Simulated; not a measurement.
# PrNd, revPBE: a self-consistent calculation at fixed positions

Program: an electronic-structure code (development build), plane waves with its own PAW datasets. The cell is a known structure type with other elements put in, at an estimated volume. It was generated, and needn't be a real material.

## Input

Lengths are in Å, energies in eV and positions fractional. Keys for the starting density, mixing and convergence are left out.

```yaml
crystal:
  lattice:
    - [3.967402, 0.0, 0.0]
    - [0.0, 3.967402, 0.0]
    - [0.0, 0.0, 3.967402]
  atoms:
    - { symbol: Pr, position: [0.5, 0.5, 0.5] }
    - { symbol: Nd, position: [0.0, 0.0, 0.0] }
kpoints:
  mp_grid: { grid: [5, 5, 5], shift: [0.0, 0.0, 0.0] }
magnetization:
  spin_polarized: false
scf:
  occupations: { method: fermi_dirac }
  lower_state_search: "off"
hamiltonian:
  pseudopotentials: { kind: paw }
  xc: revpbe
basis:
  ecutwfc: 420
```

## Result

- Free energy: -14277.6283 eV per cell, -7138.8142 eV per atom (its zero depends on the PAW datasets)
- Energy extrapolated to zero smearing: -14277.2046 eV per cell
- Valence electrons: 27
- k-points at the start of the run: 10
- Spin: not polarised

Electrons near each atom are the smooth valence density's integral over a sphere (radii in Å: Pr 1.40, Nd 1.40). The spheres may overlap, only waves up to 11 Å⁻¹ are summed, and the values aren't ionic charges.

| Atom | Electrons |
|---|---|
| Pr 1 | 10.52 |
| Nd 2 | 11.63 |

Long-wave Fourier components of the smooth valence density, as its integral over the cell times exp(-iG·r), in electrons:

| h k l | d, Å | Re | Im |
|---|---|---|---|
| 0 0 1 | 3.967 | 1.00 | 0.00 |
| 0 1 0 | 3.967 | 1.00 | 0.00 |
| 1 0 0 | 3.967 | 1.00 | 0.00 |
| 0 1 1 | 2.805 | 10.9 | 0.00 |
| 0 1 -1 | 2.805 | 10.9 | 0.00 |
| 1 0 1 | 2.805 | 10.9 | 0.00 |
| 1 0 -1 | 2.805 | 10.9 | 0.00 |
| 1 1 0 | 2.805 | 10.9 | 0.00 |
| 1 -1 0 | 2.805 | 10.9 | 0.00 |
| 1 1 1 | 2.291 | 0.83 | 0.00 |
| 1 1 -1 | 2.291 | 0.83 | 0.00 |
| 1 -1 1 | 2.291 | 0.83 | 0.00 |
| 1 -1 -1 | 2.291 | 0.83 | 0.00 |
| 0 0 2 | 1.984 | 5.62 | 0.00 |

This state isn't known to be the ground state.
